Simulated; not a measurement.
# BrTbBi2O4, r2SCAN: a self-consistent calculation at fixed positions

Program: an electronic-structure code (development build), plane waves with its own PAW datasets. The cell is a known structure type with other elements put in, then strained and with its atoms displaced. It was generated, and needn't be a real material.

## Input

Lengths are in Å, energies in eV and positions fractional. Keys for the starting density, mixing and convergence are left out.

```yaml
crystal:
  lattice:
    - [3.833923, 0.113459, 0.052057]
    - [0.113459, 4.089381, -0.034079]
    - [0.122458, -0.080167, 9.43161]
  atoms:
    - { symbol: Br, position: [0.995549, 0.993397, 0.495051] }
    - { symbol: Tb, position: [0.991746, 0.003672, 0.98921] }
    - { symbol: Bi, position: [0.477384, 0.499683, 0.719376] }
    - { symbol: Bi, position: [0.490368, 0.4831, 0.281338] }
    - { symbol: O, position: [0.495272, 0.998707, 0.842631] }
    - { symbol: O, position: [0.003023, 0.506466, 0.845751] }
    - { symbol: O, position: [0.498669, 0.015167, 0.161913] }
    - { symbol: O, position: [0.008206, 0.508965, 0.160121] }
kpoints:
  mp_grid: { grid: [5, 5, 2], shift: [0.0, 0.5, 0.5] }
magnetization:
  spin_polarized: false
scf:
  occupations: { method: fermi_dirac, width: 0.0476 }
  lower_state_search: standard
hamiltonian:
  pseudopotentials: { kind: paw }
  xc: r2scan
basis:
  ecutwfc: 500
```

## Result

- Free energy: -39846.3397 eV per cell, -4980.7925 eV per atom (its zero depends on the PAW datasets)
- Energy extrapolated to zero smearing: -39846.3397 eV per cell
- Valence electrons: 80
- k-points at the start of the run: 25
- Spin: not polarised

Electrons near each atom are the smooth valence density's integral over a sphere (radii in Å: Br 1.40, Tb 1.40, Bi 1.40, O 0.95). The spheres may overlap, only waves up to 11 Å⁻¹ are summed, and the values aren't ionic charges.

| Atom | Electrons |
|---|---|
| Br 1 | 6.09 |
| Tb 2 | 16.64 |
| Bi 3 | 12.61 |
| Bi 4 | 12.65 |
| O 5 | 5.67 |
| O 6 | 5.69 |
| O 7 | 5.65 |
| O 8 | 5.66 |

Long-wave Fourier components of the smooth valence density, as its integral over the cell times exp(-iG·r), in electrons:

| h k l | d, Å | Re | Im |
|---|---|---|---|
| 0 0 1 | 9.428 | 18.7 | 0.74 |
| 0 0 2 | 4.714 | -9.56 | 2.67 |
| 0 1 0 | 4.084 | -1.63 | -1.16 |
| 1 0 0 | 3.828 | -1.52 | -1.67 |
| 0 1 -1 | 3.772 | 14.3 | -1.03 |
| 0 1 1 | 3.723 | 11.6 | 0.53 |
| 1 0 1 | 3.581 | 13.6 | 1.43 |
| 1 0 -1 | 3.514 | 12.2 | -0.21 |
| 0 0 3 | 3.143 | -0.82 | 2.97 |
| 0 1 -2 | 3.115 | 29.6 | -1.06 |
| 0 1 2 | 3.059 | 28.9 | 2.31 |
| 1 0 2 | 3.012 | 28.7 | 3.96 |
| 1 0 -2 | 2.933 | 28.6 | 0.63 |
| 1 1 0 | 2.877 | 10.9 | 3.77 |

This state isn't known to be the ground state.
